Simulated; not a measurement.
# Ge2ThRu2, PBE: a self-consistent calculation at fixed positions

Program: an electronic-structure code (development build), plane waves with its own PAW datasets. The cell is a known structure type with other elements put in, at an estimated volume. It was generated, and needn't be a real material.

## Input

Lengths are in Å, energies in eV and positions fractional. Keys for the starting density, mixing and convergence are left out.

```yaml
crystal:
  lattice:
    - [0.0, 4.251939, 0.0]
    - [4.251939, 0.0, 0.0]
    - [2.12597, 2.12597, -4.960596]
  atoms:
    - { symbol: Ge, position: [0.375, 0.375, 0.25] }
    - { symbol: Ge, position: [0.625, 0.625, 0.75] }
    - { symbol: Th, position: [0.0, 0.0, 0.0] }
    - { symbol: Ru, position: [0.75, 0.25, 0.5] }
    - { symbol: Ru, position: [0.25, 0.75, 0.5] }
kpoints:
  mp_grid: { grid: [5, 5, 4], shift: [0.5, 0.5, 0.5] }
magnetization:
  spin_polarized: false
scf:
  occupations: { method: methfessel_paxton, width: 0.2304 }
  lower_state_search: "off"
hamiltonian:
  pseudopotentials: { kind: paw }
  xc: pbe
basis:
  ecutwfc: 420
```

## Result

- Free energy: -33584.3219 eV per cell, -6716.8644 eV per atom (its zero depends on the PAW datasets)
- Energy extrapolated to zero smearing: -33584.3217 eV per cell
- Valence electrons: 72
- k-points at the start of the run: 30
- Spin: not polarised

Electrons near each atom are the smooth valence density's integral over a sphere (radii in Å: Ge 1.40, Th 1.40, Ru 1.40). The spheres may overlap, only waves up to 11 Å⁻¹ are summed, and the values aren't ionic charges.

| Atom | Electrons |
|---|---|
| Ge 1 | 13.55 |
| Ge 2 | 13.55 |
| Th 3 | 8.49 |
| Ru 4 | 15.40 |
| Ru 5 | 15.40 |

Long-wave Fourier components of the smooth valence density, as its integral over the cell times exp(-iG·r), in electrons:

| h k l | d, Å | Re | Im |
|---|---|---|---|
| 0 0 1 | 4.961 | -18.8 | 0.00 |
| 0 1 0 | 3.908 | -9.68 | 0.00 |
| 0 1 1 | 3.908 | -9.68 | 0.00 |
| 1 0 0 | 3.908 | -9.68 | 0.00 |
| 1 0 1 | 3.908 | -9.68 | 0.00 |
| 1 1 1 | 3.007 | 3.73 | 0.00 |
| 1 -1 0 | 3.007 | 3.73 | 0.00 |
| 1 0 -1 | 2.610 | 15.3 | 0.00 |
| 0 1 2 | 2.610 | 15.3 | 0.00 |
| 0 1 -1 | 2.610 | 15.3 | 0.00 |
| 1 0 2 | 2.610 | 15.3 | 0.00 |
| 1 1 0 | 2.571 | 19.0 | 0.00 |
| 1 1 2 | 2.571 | 19.0 | 0.00 |
| 1 -1 1 | 2.571 | 19.0 | 0.00 |

This state isn't known to be the ground state.
